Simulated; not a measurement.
# Fe2C2O6, r2SCAN: a self-consistent calculation at fixed positions

Program: an electronic-structure code (development build), plane waves with its own PAW datasets. The cell matches entry 9014204 of the Crystallography Open Database, at 1.011 times its volume per atom.

## Input

Lengths are in Å, energies in eV and positions fractional. Keys for the starting density, mixing and convergence are left out.

```yaml
crystal:
  lattice:
    - [4.373464, 0.0, 0.0]
    - [-2.186732, 3.787532, 0.0]
    - [0.0, -2.525018, 4.221597]
  atoms:
    - { symbol: Fe, position: [0.0, 0.0, 0.0] }
    - { symbol: Fe, position: [0.5, 0.0, 0.5] }
    - { symbol: C, position: [0.25, 0.5, 0.75] }
    - { symbol: C, position: [0.75, 0.5, 0.25] }
    - { symbol: O, position: [0.5401, 0.5, 0.75] }
    - { symbol: O, position: [0.25, 0.7901, 0.75] }
    - { symbol: O, position: [0.9599, 0.2099, 0.75] }
    - { symbol: O, position: [0.4599, 0.5, 0.25] }
    - { symbol: O, position: [0.75, 0.2099, 0.25] }
    - { symbol: O, position: [0.0401, 0.7901, 0.25] }
kpoints:
  mp_grid: { grid: [5, 6, 4], shift: [0.0, 0.0, 0.0] }
magnetization:
  spin_polarized: false
scf:
  occupations: { method: tetrahedron }
  lower_state_search: "off"
hamiltonian:
  pseudopotentials: { kind: paw }
  xc: r2scan
basis:
  ecutwfc: 500
```

## Result

- Free energy: -12881.8818 eV per cell, -1288.1882 eV per atom (its zero depends on the PAW datasets)
- Valence electrons: 76
- k-points at the start of the run: 62
- Spin: not polarised

Electrons near each atom are the smooth valence density's integral over a sphere (radii in Å: Fe 1.40, C 1.06, O 0.95). The spheres may overlap, only waves up to 11 Å⁻¹ are summed, and the values aren't ionic charges.

| Atom | Electrons |
|---|---|
| Fe 1 | 17.39 |
| Fe 2 | 17.39 |
| C 3 | 6.21 |
| C 4 | 6.21 |
| O 5 | 6.15 |
| O 6 | 6.15 |
| O 7 | 6.15 |
| O 8 | 6.15 |
| O 9 | 6.15 |
| O 10 | 6.15 |

Long-wave Fourier components of the smooth valence density, as its integral over the cell times exp(-iG·r), in electrons:

| h k l | d, Å | Re | Im |
|---|---|---|---|
| 1 0 -1 | 3.251 | 14.8 | 0.00 |
| 1 -1 1 | 3.251 | 14.8 | 0.00 |
| 0 1 0 | 3.251 | 14.8 | 0.00 |
| 0 1 -2 | 2.429 | 26.9 | 0.00 |
| 1 0 1 | 2.429 | 26.9 | 0.00 |
| 1 -1 -1 | 2.429 | 26.9 | 0.00 |
| 2 -1 0 | 2.187 | 11.6 | 0.00 |
| 1 1 -1 | 2.187 | 11.6 | 0.00 |
| 1 -2 1 | 2.187 | 11.6 | 0.00 |
| 0 0 2 | 2.111 | -4.24 | 0.00 |
| 2 -1 1 | 1.942 | -14.2 | 0.00 |
| 2 -1 -1 | 1.942 | 14.2 | 0.00 |
| 1 1 -2 | 1.942 | -14.2 | 0.00 |
| 1 -2 2 | 1.942 | 14.2 | 0.00 |

This state isn't known to be the ground state.
